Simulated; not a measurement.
# Ti2Na2S4, r2SCAN +U: a self-consistent calculation at fixed positions

Program: an electronic-structure code (development build), plane waves with its own PAW datasets. The cell is strained, with displaced atoms. It was generated, and needn't be a real material.

## Input

Lengths are in Å, energies in eV and positions fractional. Keys for the starting density, mixing and convergence are left out.

```yaml
crystal:
  lattice:
    - [5.171691, 2.899568, 0.030594]
    - [-1.797472, 3.027004, 0.013102]
    - [1.741192, 1.006422, 7.065543]
  atoms:
    - { symbol: Ti, position: [0.974779, 0.014581, 0.992363], spin: 1.0 }
    - { symbol: Ti, position: [0.512672, 0.513704, 0.994581], spin: -1.0 }
    - { symbol: Na, position: [0.977829, 0.505399, 0.499954] }
    - { symbol: Na, position: [0.488201, 0.033122, 0.517838] }
    - { symbol: S, position: [0.222842, 0.490101, 0.818004] }
    - { symbol: S, position: [0.716127, 0.022209, 0.82263] }
    - { symbol: S, position: [0.3026, 0.988823, 0.16058] }
    - { symbol: S, position: [0.808248, 0.506842, 0.174086] }
kpoints:
  mp_grid: { grid: [3, 5, 3], shift: [0.5, 0.5, 0.5] }
magnetization:
  spin_polarized: true
scf:
  occupations: { method: methfessel_paxton, width: 0.0106 }
hamiltonian:
  pseudopotentials: { kind: paw }
  xc: r2scan
  hubbard:
    projectors: all-electron-ortho-atomic
    sites: [{ species: Ti, l: d, u_eff: 3.92 }]
    double_counting: amf
basis:
  ecutwfc: 500
```

## Result

- Free energy: -11621.0815 eV per cell, -1452.6352 eV per atom (its zero depends on the PAW datasets)
- Energy extrapolated to zero smearing: -11621.0815 eV per cell
- Valence electrons: 66
- k-points at the start of the run: 23
- Spin: collinear
- Total spin moment of the cell: about 0.0 μB

Electrons near each atom are the smooth valence density's integral over a sphere (radii in Å: Ti 1.40, Na 1.40, S 1.32). The spheres may overlap, only waves up to 11 Å⁻¹ are summed, and the values aren't ionic charges. The spin moments are the program's own, from other spheres that don't overlap.

| Atom | Electrons | Spin moment, μB |
|---|---|---|
| Ti 1 | 11.48 | 0.57 |
| Ti 2 | 11.46 | -0.58 |
| Na 3 | 8.21 | 0.00 |
| Na 4 | 8.22 | 0.00 |
| S 5 | 5.57 | 0.00 |
| S 6 | 5.74 | 0.00 |
| S 7 | 5.59 | -0.01 |
| S 8 | 5.66 | 0.01 |

Long-wave Fourier components of the smooth valence density, as the integral over the cell of the density times exp(-iG·r), in electrons:

| h k l | d, Å | Re | Im |
|---|---|---|---|
| 0 0 1 | 7.055 | 14.7 | 2.18 |
| 1 0 0 | 5.692 | -0.20 | 2.75 |
| 1 0 1 | 5.194 | -0.02 | 0.49 |
| 1 0 -1 | 3.927 | -0.38 | 2.39 |
| 0 0 2 | 3.527 | 22.1 | -0.85 |
| 0 1 0 | 3.519 | -0.16 | -1.57 |
| 1 0 2 | 3.462 | -0.83 | 3.78 |
| 0 1 1 | 3.159 | 1.46 | 1.98 |
| 0 1 -1 | 3.140 | -0.49 | 0.10 |
| 1 -1 0 | 3.029 | -1.65 | -0.95 |
| 1 1 0 | 2.959 | -1.27 | -0.28 |
| 2 0 1 | 2.939 | 1.55 | -0.49 |
| 1 -1 1 | 2.938 | 16.8 | 4.98 |
| 1 1 1 | 2.889 | 17.2 | -0.52 |

This state isn't known to be the ground state.
